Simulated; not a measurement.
# H4S2, LDA with spin-orbit coupling: a self-consistent calculation at fixed positions

Program: an electronic-structure code (development build), plane waves with its own PAW datasets. The cell is a known structure type with other elements put in, at an estimated volume, with no exact symmetry. It was generated, and needn't be a real material.

## Input

Lengths are in Å, energies in eV and positions fractional. Keys for the starting density, mixing and convergence are left out.

```yaml
crystal:
  lattice:
    - [-2.92410374, 6.00922439, 3.00377326]
    - [2.73028559, -0.03544785, 2.88085082]
    - [2.76814937, 2.96329083, -0.07331163]
  atoms:
    - { symbol: H, position: [0.131847, 0.442779, 0.261903] }
    - { symbol: H, position: [0.643633, 0.895024, 0.276412] }
    - { symbol: H, position: [0.351249, 0.155673, 0.820977] }
    - { symbol: H, position: [0.869815, 0.666109, 0.76703] }
    - { symbol: S, position: [0.964144, 0.993322, 0.031224] }
    - { symbol: S, position: [0.504834, 0.505719, 0.98146] }
kpoints:
  mp_grid: { grid: [3, 5, 5], shift: [0.0, 0.5, 0.5] }
magnetization:
  noncollinear: true
  spin_orbit: true
scf:
  occupations: { method: fermi_dirac, width: 0.0408 }
hamiltonian:
  pseudopotentials: { kind: paw_fr }
  xc: lda
basis:
  ecutwfc: 420
```

## Result

- Free energy: -1793.3587 eV per cell, -298.8931 eV per atom (its zero depends on the PAW datasets)
- Energy extrapolated to zero smearing: -1793.3562 eV per cell
- Valence electrons: 16
- k-points at the start of the run: 38
- Spin: spinor wavefunctions, with every site's spin moment under 0.01 μB

Electrons near each atom are the smooth valence density's integral over a sphere (radii in Å: H 0.66, S 1.32). The spheres may overlap, only waves up to 11 Å⁻¹ are summed, and the values aren't ionic charges.

| Atom | Electrons |
|---|---|
| H 1 | 0.35 |
| H 2 | 0.37 |
| H 3 | 0.36 |
| H 4 | 0.37 |
| S 5 | 4.81 |
| S 6 | 4.80 |

Long-wave Fourier components of the smooth valence density, as the integral over the cell of the density times exp(-iG·r), in electrons:

| h k l | d, Å | Re | Im |
|---|---|---|---|
| 1 0 0 | 6.863 | -0.02 | 1.26 |
| 1 0 1 | 3.580 | -0.04 | -0.36 |
| 0 1 0 | 3.504 | -0.06 | 0.44 |
| 2 0 0 | 3.432 | 5.45 | 1.18 |
| 0 0 1 | 3.393 | 6.08 | -0.28 |
| 0 1 1 | 3.346 | 0.12 | -0.82 |
| 1 -1 0 | 3.332 | 5.92 | 0.55 |
| 1 1 1 | 3.278 | 5.79 | 0.38 |
| 2 0 1 | 2.992 | 2.97 | 1.24 |
| 1 1 0 | 2.946 | 2.88 | 1.05 |
| 1 -1 -1 | 2.795 | 2.60 | -0.27 |
| 1 0 -1 | 2.691 | -0.22 | 0.91 |
| 2 1 1 | 2.679 | -0.08 | 0.55 |
| 2 -1 0 | 2.661 | -0.32 | 0.89 |

This state isn't known to be the ground state.
